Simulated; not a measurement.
# BaPtGe3, a composed functional: a self-consistent calculation at fixed positions

Program: an electronic-structure code (development build), plane waves with its own PAW datasets. The cell matches entry 8102935 of the Crystallography Open Database, at 1.030 times its volume per atom.

## Input

Lengths are in Å, energies in eV and positions fractional. Keys for the starting density, mixing and convergence are left out.

```yaml
crystal:
  lattice:
    - [0.0, 4.608296, 0.0]
    - [4.608296, 0.0, 0.0]
    - [2.304148, 2.304148, -5.167166]
  atoms:
    - { symbol: Ba, position: [0.0, 0.0, 0.0] }
    - { symbol: Pt, position: [0.6479, 0.6479, 0.7042] }
    - { symbol: Ge, position: [0.4004, 0.4004, 0.1992] }
    - { symbol: Ge, position: [0.7537, 0.2537, 0.4926] }
    - { symbol: Ge, position: [0.2537, 0.7537, 0.4926] }
kpoints:
  mp_grid: { grid: [3, 3, 2], shift: [0, 0, 0] }
magnetization:
  spin_polarized: false
scf:
  occupations: { method: fermi_dirac, width: 0.0279 }
hamiltonian:
  pseudopotentials: { kind: paw }
  xc:
    exchange: pbe
    correlation: pbe
    exx: [{ coeff: 0.18, omega: 1.198 }, { coeff: 0.096 }]
basis:
  ecutwfc: 420
```

## Result

The hybrid ran on the mesh above. Its free energy and density were then corrected to a 4×4×4 mesh, by adding the change that a PBE run showed between the two meshes.

- Free energy: -31365.3715 eV per cell, -6273.0743 eV per atom (its zero depends on the PAW datasets)
- Valence electrons: 70
- k-points at the start of the run: 8
- Spin: not polarised

Electrons near each atom are the smooth valence density's integral over a sphere (radii in Å: Ba 1.40, Pt 1.40, Ge 1.40). The spheres may overlap, only waves up to 11 Å⁻¹ are summed, and the values aren't ionic charges.

| Atom | Electrons |
|---|---|
| Ba 1 | 7.35 |
| Pt 2 | 17.18 |
| Ge 3 | 12.92 |
| Ge 4 | 12.95 |
| Ge 5 | 12.95 |

Long-wave Fourier components of the smooth valence density, as its integral over the cell times exp(-iG·r), in electrons:

| h k l | d, Å | Re | Im |
|---|---|---|---|
| 0 0 1 | 5.167 | -17.9 | 1.86 |
| 0 1 0 | 4.209 | -11.9 | 4.47 |
| 1 0 0 | 4.209 | -11.9 | 4.47 |
| 0 1 1 | 4.209 | -11.9 | -4.47 |
| 1 0 1 | 4.209 | -11.9 | -4.47 |
| 1 1 1 | 3.259 | 5.47 | 0.00 |
| 1 -1 0 | 3.259 | 5.47 | 0.00 |
| 0 1 2 | 2.759 | 15.0 | 5.33 |
| 0 1 -1 | 2.759 | 15.0 | -5.33 |
| 1 0 2 | 2.759 | 15.0 | 5.33 |
| 1 0 -1 | 2.759 | 15.0 | -5.33 |
| 1 1 0 | 2.756 | 21.2 | -1.68 |
| 1 1 2 | 2.756 | 21.2 | 1.68 |
| 1 -1 1 | 2.756 | 21.2 | 1.68 |

This state isn't known to be the ground state.
